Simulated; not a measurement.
# Au2Cd4, r2SCAN: a self-consistent calculation at fixed positions

Program: an electronic-structure code (development build), plane waves with its own PAW datasets. The cell is a known structure type with other elements put in, at an estimated volume. It was generated, and needn't be a real material.

## Input

Lengths are in Å, energies in eV and positions fractional. Keys for the starting density, mixing and convergence are left out.

```yaml
crystal:
  lattice:
    - [0.0, 0.0, 5.288382]
    - [3.428005, -3.428005, 2.644191]
    - [3.428005, 3.428005, -2.644191]
  atoms:
    - { symbol: Au, position: [0.25, 0.0, 0.0] }
    - { symbol: Au, position: [0.75, 0.0, 0.0] }
    - { symbol: Cd, position: [0.66, 0.5, 0.82] }
    - { symbol: Cd, position: [0.16, 0.18, 0.5] }
    - { symbol: Cd, position: [0.34, 0.5, 0.18] }
    - { symbol: Cd, position: [0.84, 0.82, 0.5] }
kpoints:
  mp_grid: { grid: [4, 4, 4], shift: [0.0, 0.0, 0.0] }
magnetization:
  spin_polarized: false
scf:
  occupations: { method: fermi_dirac }
  lower_state_search: "off"
hamiltonian:
  pseudopotentials: { kind: paw }
  xc: r2scan
basis:
  ecutwfc: 500
```

## Result

- Free energy: -59400.6187 eV per cell, -9900.1031 eV per atom (its zero depends on the PAW datasets)
- Energy extrapolated to zero smearing: -59400.5861 eV per cell
- Valence electrons: 118
- k-points at the start of the run: 13
- Spin: not polarised

Electrons near each atom are the smooth valence density's integral over a sphere (radii in Å: Au 1.40, Cd 1.40). The spheres may overlap, only waves up to 11 Å⁻¹ are summed, and the values aren't ionic charges.

| Atom | Electrons |
|---|---|
| Au 1 | 18.02 |
| Au 2 | 18.02 |
| Cd 3 | 18.71 |
| Cd 4 | 18.71 |
| Cd 5 | 18.71 |
| Cd 6 | 18.71 |

Long-wave Fourier components of the smooth valence density, as its integral over the cell times exp(-iG·r), in electrons:

| h k l | d, Å | Re | Im |
|---|---|---|---|
| 0 0 1 | 4.848 | 11.9 | 0.00 |
| 0 1 0 | 4.848 | 11.9 | 0.00 |
| 0 1 1 | 3.428 | 1.23 | 0.00 |
| 0 1 -1 | 3.428 | 1.23 | 0.00 |
| 1 0 1 | 2.652 | -37.5 | 0.00 |
| 1 0 -2 | 2.652 | 37.5 | 0.00 |
| 1 1 1 | 2.652 | 37.5 | 0.00 |
| 1 1 -2 | 2.652 | -37.5 | 0.00 |
| 1 2 0 | 2.652 | -37.5 | 0.00 |
| 1 2 -1 | 2.652 | 37.5 | 0.00 |
| 1 -1 0 | 2.652 | 37.5 | 0.00 |
| 1 -1 -1 | 2.652 | -37.5 | 0.00 |
| 2 1 -1 | 2.644 | 28.3 | 0.00 |
| 0 0 2 | 2.424 | 26.7 | 0.00 |

This state isn't known to be the ground state.
